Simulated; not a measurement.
# Ho2Si4Mn4, PBE +U: a self-consistent calculation at fixed positions

Program: an electronic-structure code (development build), plane waves with its own PAW datasets. The cell matches entry 1538701 of the Crystallography Open Database, at 1.019 times its volume per atom.

## Input

Lengths are in Å, energies in eV and positions fractional. Keys for the starting density, mixing and convergence are left out.

```yaml
crystal:
  lattice:
    - [0.0, 0.0, 10.48932577]
    - [-3.93349716, 3.93349716, 0.0]
    - [1.96674858, 1.96674858, -5.24466289]
  atoms:
    - { symbol: Ho, position: [0.0, 0.0, 0.0], spin: 4.0 }
    - { symbol: Ho, position: [0.5, 0.5, 0.0], spin: 4.0 }
    - { symbol: Si, position: [0.372, 0.0, 0.0] }
    - { symbol: Si, position: [0.872, 0.5, 0.0] }
    - { symbol: Si, position: [0.128, 0.5, 0.0] }
    - { symbol: Si, position: [0.628, 0.0, 0.0] }
    - { symbol: Mn, position: [0.0, 0.75, 0.5], spin: 4.5 }
    - { symbol: Mn, position: [0.5, 0.25, 0.5], spin: 4.5 }
    - { symbol: Mn, position: [0.0, 0.25, 0.5], spin: 4.5 }
    - { symbol: Mn, position: [0.5, 0.75, 0.5], spin: 4.5 }
kpoints:
  mp_grid: { grid: [4, 3, 6], shift: [0.0, 0.5, 0.0] }
magnetization:
  spin_polarized: true
scf:
  occupations: { method: fermi_dirac }
hamiltonian:
  pseudopotentials: { kind: paw }
  xc: pbe
  hubbard:
    projectors: all-electron-ortho-atomic
    sites:
      - { species: Ho, l: f, u_eff: 4.55 }
      - { species: Mn, l: d, u_eff: 6.55 }
basis:
  ecutwfc: 420
```

## Result

- Free energy: -40766.3377 eV per cell, -4076.6338 eV per atom (its zero depends on the PAW datasets)
- Energy extrapolated to zero smearing: -40766.2861 eV per cell
- Valence electrons: 118
- k-points at the start of the run: 38 (the crystal's symmetry wasn't imposed)
- Spin: collinear
- Total spin moment of the cell: about 24.2 μB

Electrons near each atom are the smooth valence density's integral over a sphere (radii in Å: Ho 1.40, Si 1.40, Mn 1.40). The spheres may overlap, only waves up to 11 Å⁻¹ are summed, and the values aren't ionic charges. The spin moments are the program's own, from other spheres that don't overlap.

| Atom | Electrons | Spin moment, μB |
|---|---|---|
| Ho 1 | 18.81 | 3.99 |
| Ho 2 | 18.81 | 3.99 |
| Si 3 | 3.85 | -0.15 |
| Si 4 | 3.85 | -0.15 |
| Si 5 | 3.85 | -0.15 |
| Si 6 | 3.85 | -0.15 |
| Mn 7 | 14.71 | 3.89 |
| Mn 8 | 14.71 | 3.89 |
| Mn 9 | 14.71 | 3.89 |
| Mn 10 | 14.71 | 3.89 |

Long-wave Fourier components of the smooth valence density, as its integral over the cell times exp(-iG·r), in electrons:

| h k l | d, Å | Re | Im |
|---|---|---|---|
| 2 0 -1 | 5.245 | -17.3 | 0.00 |
| 1 -1 -1 | 3.683 | 25.5 | 0.00 |
| 1 1 -1 | 3.683 | 25.5 | 0.00 |
| 1 -1 0 | 3.683 | 25.5 | 0.00 |
| 1 1 0 | 3.683 | 25.5 | 0.00 |
| 0 0 1 | 2.781 | -10.6 | 0.00 |
| 0 2 0 | 2.781 | -10.6 | 0.00 |
| 4 0 -2 | 2.622 | 58.9 | 0.00 |
| 3 1 -2 | 2.613 | 26.3 | 0.00 |
| 3 -1 -2 | 2.613 | 26.3 | 0.00 |
| 3 -1 -1 | 2.613 | 26.3 | 0.00 |
| 3 1 -1 | 2.613 | 26.3 | 0.00 |
| 2 0 -2 | 2.457 | 58.6 | 0.00 |
| 2 -2 -1 | 2.457 | 58.6 | 0.00 |

This state isn't known to be the ground state. An open f shell has many self-consistent states, and a run often ends in a higher one.
